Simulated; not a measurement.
# Os4Se8, a composed functional: a self-consistent calculation at fixed positions

Program: an electronic-structure code (development build), plane waves with its own PAW datasets. The cell is strained, with displaced atoms. It was generated, and needn't be a real material.

## Input

Lengths are in Å, energies in eV and positions fractional. Keys for the starting density, mixing and convergence are left out.

```yaml
crystal:
  lattice:
    - [6.079223, 0.003751, -0.000248]
    - [0.003751, 6.068051, 0.003306]
    - [-0.000248, 0.003306, 6.070405]
  atoms:
    - { symbol: Os, position: [0.016267, 0.995428, 0.022328] }
    - { symbol: Os, position: [0.506021, 0.997621, 0.523677] }
    - { symbol: Os, position: [0.484371, 0.502431, 0.987948] }
    - { symbol: Os, position: [0.004416, 0.512806, 0.498307] }
    - { symbol: Se, position: [0.384822, 0.382845, 0.35662] }
    - { symbol: Se, position: [0.108134, 0.613613, 0.882214] }
    - { symbol: Se, position: [0.89896, 0.115792, 0.606388] }
    - { symbol: Se, position: [0.617814, 0.889698, 0.128109] }
    - { symbol: Se, position: [0.590017, 0.623296, 0.631156] }
    - { symbol: Se, position: [0.902681, 0.376213, 0.129682] }
    - { symbol: Se, position: [0.123367, 0.877606, 0.384936] }
    - { symbol: Se, position: [0.387872, 0.103152, 0.849103] }
kpoints:
  mp_grid: { grid: [3, 3, 3], shift: [0.5, 0.5, 0.0] }
magnetization:
  spin_polarized: false
scf:
  occupations: { method: fermi_dirac }
  lower_state_search: "off"
hamiltonian:
  pseudopotentials: { kind: paw }
  xc:
    exchange: { pbe: { weight: 1.0, kappa: 1.176, mu: 0.2633 } }
    correlation: { pbe: { weight: 1.0, beta: 0.0753 } }
basis:
  ecutwfc: 420
```

## Result

- Free energy: -89776.0599 eV per cell, -7481.3383 eV per atom (its zero depends on the PAW datasets)
- Energy extrapolated to zero smearing: -89776.0520 eV per cell
- Valence electrons: 192
- k-points at the start of the run: 14
- Spin: not polarised

Electrons near each atom are the smooth valence density's integral over a sphere (radii in Å: Os 1.40, Se 1.40). The spheres may overlap, only waves up to 11 Å⁻¹ are summed, and the values aren't ionic charges.

| Atom | Electrons |
|---|---|
| Os 1 | 14.94 |
| Os 2 | 15.18 |
| Os 3 | 14.96 |
| Os 4 | 14.96 |
| Se 5 | 15.17 |
| Se 6 | 15.29 |
| Se 7 | 15.17 |
| Se 8 | 15.10 |
| Se 9 | 15.28 |
| Se 10 | 15.21 |
| Se 11 | 15.35 |
| Se 12 | 15.41 |

Long-wave Fourier components of the smooth valence density, as its integral over the cell times exp(-iG·r), in electrons:

| h k l | d, Å | Re | Im |
|---|---|---|---|
| 1 0 0 | 6.079 | 0.31 | -6.32 |
| 0 0 1 | 6.070 | -1.89 | 0.25 |
| 0 1 0 | 6.068 | 1.55 | 2.60 |
| 1 1 0 | 4.297 | -0.29 | 0.58 |
| 1 0 -1 | 4.296 | -0.85 | 5.75 |
| 1 0 1 | 4.295 | 1.71 | -7.51 |
| 0 1 1 | 4.294 | -5.05 | 1.06 |
| 1 -1 0 | 4.292 | -1.77 | 3.96 |
| 0 1 -1 | 4.289 | -0.74 | -1.37 |
| 1 1 1 | 3.509 | 5.45 | -1.82 |
| 1 1 -1 | 3.506 | 0.03 | 3.38 |
| 1 -1 -1 | 3.506 | 2.55 | 2.48 |
| 1 -1 1 | 3.503 | 6.98 | -1.52 |
| 2 0 0 | 3.040 | 54.7 | -1.29 |

This state isn't known to be the ground state.
